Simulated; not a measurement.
# Pt3Lu, PBE0: a self-consistent calculation at fixed positions

Program: an electronic-structure code (development build), plane waves with its own PAW datasets. The cell is a known structure type with other elements put in, then strained and with its atoms displaced. It was generated, and needn't be a real material.

## Input

Lengths are in Å, energies in eV and positions fractional. Keys for the starting density, mixing and convergence are left out.

```yaml
crystal:
  lattice:
    - [4.055765, -0.023463, -0.068623]
    - [-0.023463, 4.038339, 0.054013]
    - [-0.068623, 0.054013, 4.211318]
  atoms:
    - { symbol: Pt, position: [0.024127, 0.469566, 0.539027] }
    - { symbol: Pt, position: [0.497102, 0.007727, 0.515431] }
    - { symbol: Pt, position: [0.521747, 0.523662, 0.999543] }
    - { symbol: Lu, position: [0.967713, 0.021436, 0.996538] }
kpoints:
  mp_grid: { grid: [3, 3, 3], shift: [0, 0, 0] }
magnetization:
  spin_polarized: false
scf:
  occupations: { method: fermi_dirac }
hamiltonian:
  pseudopotentials: { kind: paw }
  xc: pbe0
basis:
  ecutwfc: 420
```

## Result

The hybrid ran on the mesh above. Its free energy and density were then corrected to a 5×5×4 mesh, by adding the change that a PBE run showed between the two meshes.

- Free energy: -52300.9848 eV per cell, -13075.2462 eV per atom (its zero depends on the PAW datasets)
- Valence electrons: 79
- k-points at the start of the run: 14
- Spin: not polarised

Electrons near each atom are the smooth valence density's integral over a sphere (radii in Å: Pt 1.40, Lu 1.40). The spheres may overlap, only waves up to 11 Å⁻¹ are summed, and the values aren't ionic charges.

| Atom | Electrons |
|---|---|
| Pt 1 | 17.08 |
| Pt 2 | 17.03 |
| Pt 3 | 17.07 |
| Lu 4 | 23.12 |

Long-wave Fourier components of the smooth valence density, as its integral over the cell times exp(-iG·r), in electrons:

| h k l | d, Å | Re | Im |
|---|---|---|---|
| 0 0 1 | 4.208 | 6.83 | 5.19 |
| 1 0 0 | 4.054 | 5.93 | 3.61 |
| 0 1 0 | 4.037 | 6.51 | -3.90 |
| 1 0 -1 | 2.969 | 6.08 | 4.81 |
| 0 1 1 | 2.952 | 6.44 | 0.64 |
| 1 -1 0 | 2.876 | 6.02 | 8.54 |
| 0 1 -1 | 2.876 | 5.22 | 2.87 |
| 1 0 1 | 2.873 | 6.76 | 8.39 |
| 1 1 0 | 2.845 | 5.86 | -1.90 |
| 1 -1 -1 | 2.422 | 39.6 | 5.26 |
| 1 1 -1 | 2.362 | 38.6 | 1.21 |
| 1 1 1 | 2.352 | 38.5 | -3.71 |
| 1 -1 1 | 2.330 | 36.4 | 0.42 |
| 0 0 2 | 2.104 | 33.1 | -4.00 |

This state isn't known to be the ground state.
